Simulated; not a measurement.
# Nd2, PBE: a self-consistent calculation at fixed positions

Program: an electronic-structure code (development build), plane waves with its own PAW datasets. The cell is a known structure type with other elements put in, then strained and with its atoms displaced. It was generated, and needn't be a real material.

## Input

Lengths are in Å, energies in eV and positions fractional. Keys for the starting density, mixing and convergence are left out.

```yaml
crystal:
  lattice:
    - [3.714229, 0.036968, -0.045348]
    - [-1.825099, 3.190008, 0.036272]
    - [-0.07212, 0.024972, 6.103911]
  atoms:
    - { symbol: Nd, position: [0.304559, 0.652893, 0.255769] }
    - { symbol: Nd, position: [0.643703, 0.333701, 0.767632] }
kpoints:
  mp_grid: { grid: [6, 6, 3], shift: [0.0, 0.0, 0.5] }
magnetization:
  spin_polarized: false
scf:
  occupations: { method: fermi_dirac }
  lower_state_search: "off"
hamiltonian:
  pseudopotentials: { kind: paw }
  xc: pbe
basis:
  ecutwfc: 420
```

## Result

- Free energy: -14658.5742 eV per cell, -7329.2871 eV per atom (its zero depends on the PAW datasets)
- Energy extrapolated to zero smearing: -14658.0057 eV per cell
- Valence electrons: 28
- k-points at the start of the run: 56
- Spin: not polarised

Electrons near each atom are the smooth valence density's integral over a sphere (radii in Å: Nd 1.40). The spheres may overlap, only waves up to 11 Å⁻¹ are summed, and the values aren't ionic charges.

| Atom | Electrons |
|---|---|
| Nd 1 | 11.53 |
| Nd 2 | 11.53 |

Long-wave Fourier components of the smooth valence density, as its integral over the cell times exp(-iG·r), in electrons:

| h k l | d, Å | Re | Im |
|---|---|---|---|
| 0 0 1 | 6.102 | 0.85 | -0.06 |
| 1 0 0 | 3.242 | -6.80 | -1.11 |
| 0 1 0 | 3.208 | -7.56 | -0.32 |
| 1 -1 0 | 3.186 | -6.61 | -0.80 |
| 0 0 2 | 3.051 | -13.1 | 1.93 |
| 1 0 -1 | 2.883 | 10.3 | 2.47 |
| 1 -1 -1 | 2.854 | -10.7 | -2.10 |
| 0 1 1 | 2.850 | 9.99 | -0.31 |
| 1 0 1 | 2.843 | -10.8 | -0.96 |
| 0 1 -1 | 2.829 | -10.3 | -1.20 |
| 1 -1 1 | 2.796 | 10.2 | 0.48 |
| 1 0 -2 | 2.241 | 4.38 | 1.40 |
| 1 -1 -2 | 2.232 | 3.33 | 0.91 |
| 0 1 2 | 2.220 | 4.92 | -0.52 |

This state isn't known to be the ground state.
